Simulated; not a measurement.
# Zn4O4H4F3Te, r2SCAN: a self-consistent calculation at fixed positions

Program: an electronic-structure code (development build), plane waves with its own PAW datasets. The cell is a crystal's, with a point defect. It was generated, and needn't be a real material.

## Input

Lengths are in Å, energies in eV and positions fractional. Keys for the starting density, mixing and convergence are left out.

```yaml
crystal:
  lattice:
    - [10.599031, -0.000252, 0.000663]
    - [-7.7e-05, 3.224982, -0.000171]
    - [0.000306, -0.000259, 4.887614]
  atoms:
    - { symbol: Zn, position: [0.13966, 0.732537, 0.519896] }
    - { symbol: Zn, position: [0.364564, 0.259736, 0.032826] }
    - { symbol: Zn, position: [0.630313, 0.736144, 0.970448] }
    - { symbol: Zn, position: [0.863182, 0.264121, 0.466012] }
    - { symbol: O, position: [0.45463, 0.759044, 0.787668] }
    - { symbol: O, position: [0.043991, 0.258234, 0.284045] }
    - { symbol: O, position: [0.94765, 0.739021, 0.713111] }
    - { symbol: O, position: [0.553504, 0.254255, 0.231152] }
    - { symbol: H, position: [0.939819, 0.754438, 0.897489] }
    - { symbol: H, position: [0.563543, 0.245844, 0.392523] }
    - { symbol: H, position: [0.439834, 0.750895, 0.605293] }
    - { symbol: H, position: [0.061876, 0.259535, 0.084895] }
    - { symbol: F, position: [0.2069, 0.266245, 0.785022] }
    - { symbol: F, position: [0.294717, 0.742513, 0.276757] }
    - { symbol: F, position: [0.702388, 0.256504, 0.727894] }
    - { symbol: Te, position: [0.800522, 0.736008, 0.218284] }
kpoints:
  mp_grid: { grid: [2, 6, 4], shift: [0.0, 0.0, 0.0] }
magnetization:
  spin_polarized: false
scf:
  occupations: { method: fermi_dirac }
  lower_state_search: "off"
hamiltonian:
  pseudopotentials: { kind: paw }
  xc: r2scan
basis:
  ecutwfc: 500
```

## Result

- Free energy: -25062.1976 eV per cell, -1566.3874 eV per atom (its zero depends on the PAW datasets)
- Energy extrapolated to zero smearing: -25062.1496 eV per cell
- Valence electrons: 113
- k-points at the start of the run: 28
- Spin: not polarised

Electrons near each atom are the smooth valence density's integral over a sphere (radii in Å: Zn 1.40, O 0.95, H 0.66, F 0.96, Te 1.40). The spheres may overlap, only waves up to 11 Å⁻¹ are summed, and the values aren't ionic charges.

| Atom | Electrons |
|---|---|
| Zn 1 | 11.12 |
| Zn 2 | 11.13 |
| Zn 3 | 11.74 |
| Zn 4 | 12.33 |
| O 5 | 5.92 |
| O 6 | 5.84 |
| O 7 | 5.91 |
| O 8 | 6.03 |
| H 9 | 1.26 |
| H 10 | 1.63 |
| H 11 | 1.22 |
| H 12 | 0.98 |
| F 13 | 6.72 |
| F 14 | 6.73 |
| F 15 | 6.75 |
| Te 16 | 14.93 |

Long-wave Fourier components of the smooth valence density, as its integral over the cell times exp(-iG·r), in electrons:

| h k l | d, Å | Re | Im |
|---|---|---|---|
| 1 0 0 | 10.599 | 2.09 | 8.05 |
| 2 0 0 | 5.300 | -12.2 | 4.20 |
| 0 0 1 | 4.888 | 1.48 | -7.47 |
| 1 0 1 | 4.439 | -20.5 | -1.79 |
| 1 0 -1 | 4.438 | -31.1 | 3.66 |
| 2 0 1 | 3.593 | 9.55 | 4.38 |
| 2 0 -1 | 3.593 | -10.4 | -3.22 |
| 3 0 0 | 3.533 | -4.84 | 0.07 |
| 0 1 0 | 3.225 | -5.41 | 4.37 |
| 1 -1 0 | 3.085 | 2.26 | -1.65 |
| 1 1 0 | 3.085 | -4.70 | 0.92 |
| 3 0 1 | 2.864 | 19.8 | 2.58 |
| 3 0 -1 | 2.863 | 23.8 | -3.65 |
| 2 -1 0 | 2.755 | -5.35 | 2.79 |

This state isn't known to be the ground state.
